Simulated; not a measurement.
# FO5CoReSr2, PBE: a self-consistent calculation at fixed positions

Program: an electronic-structure code (development build), plane waves with its own PAW datasets. The cell is a crystal's, with a point defect. It was generated, and needn't be a real material.

## Input

Lengths are in Å, energies in eV and positions fractional. Keys for the starting density, mixing and convergence are left out.

```yaml
crystal:
  lattice:
    - [0.011195, 5.455415, -0.018696]
    - [5.54167, 0.011195, -0.041366]
    - [2.805996, 2.746667, -3.985894]
  atoms:
    - { symbol: F, position: [0.210801, 0.287475, 0.988106] }
    - { symbol: O, position: [0.27546, 0.786499, 0.004993] }
    - { symbol: O, position: [0.736892, 0.706765, 0.049776] }
    - { symbol: O, position: [0.70477, 0.242586, 0.99704] }
    - { symbol: Co, position: [0.957521, 0.993522, 0.01405], spin: 3.0 }
    - { symbol: Re, position: [0.500664, 0.482703, 0.010744], spin: 2.0 }
    - { symbol: Sr, position: [0.727551, 0.2365, 0.539732] }
    - { symbol: Sr, position: [0.222143, 0.800666, 0.499252] }
    - { symbol: O, position: [0.239784, 0.262531, 0.482505] }
    - { symbol: O, position: [0.733825, 0.740679, 0.504033] }
kpoints:
  mp_grid: { grid: [4, 4, 5], shift: [0.5, 0.0, 0.5] }
magnetization:
  spin_polarized: true
scf:
  occupations: { method: fermi_dirac }
hamiltonian:
  pseudopotentials: { kind: paw }
  xc: pbe
total_charge: 1
basis:
  ecutwfc: 420
```

## Result

- Free energy: -26745.3453 eV per cell, -2674.5345 eV per atom (its zero depends on the PAW datasets)
- Energy extrapolated to zero smearing: -26745.2894 eV per cell
- Valence electrons: 88
- k-points at the start of the run: 40
- Spin: collinear
- Total spin moment of the cell: about 2.1 μB

Electrons near each atom are the smooth valence density's integral over a sphere (radii in Å: F 0.96, O 0.95, Co 1.39, Re 1.40, Sr 1.40). The spheres may overlap, only waves up to 11 Å⁻¹ are summed, and the values aren't ionic charges. The spin moments are the program's own, from other spheres that don't overlap.

| Atom | Electrons | Spin moment, μB |
|---|---|---|
| F 1 | 6.77 | 0.01 |
| O 2 | 5.65 | 0.05 |
| O 3 | 5.72 | 0.05 |
| O 4 | 5.87 | 0.02 |
| Co 5 | 17.10 | 2.27 |
| Re 6 | 14.68 | -0.23 |
| Sr 7 | 8.05 | 0.00 |
| Sr 8 | 8.04 | 0.00 |
| O 9 | 5.74 | 0.00 |
| O 10 | 5.68 | 0.04 |

Long-wave Fourier components of the smooth valence density, as its integral over the cell times exp(-iG·r), in electrons:

| h k l | d, Å | Re | Im |
|---|---|---|---|
| 0 1 1 | 4.571 | 3.53 | -1.75 |
| 0 1 0 | 4.507 | 4.16 | -1.78 |
| 1 0 1 | 4.505 | 1.49 | 2.23 |
| 1 0 0 | 4.477 | 1.82 | 2.94 |
| 0 0 1 | 3.955 | 22.8 | -2.04 |
| 1 1 1 | 3.895 | 20.0 | 4.45 |
| 1 -1 0 | 3.880 | 22.5 | -0.02 |
| 1 1 2 | 2.797 | 17.7 | -1.78 |
| 1 -1 -1 | 2.778 | 18.5 | 7.41 |
| 0 2 1 | 2.771 | 18.4 | 0.96 |
| 1 -1 1 | 2.762 | 18.2 | -0.15 |
| 1 1 0 | 2.754 | 17.1 | 2.29 |
| 2 0 1 | 2.728 | 18.1 | 4.82 |
| 0 1 2 | 2.395 | 7.18 | -2.51 |

This state isn't known to be the ground state.
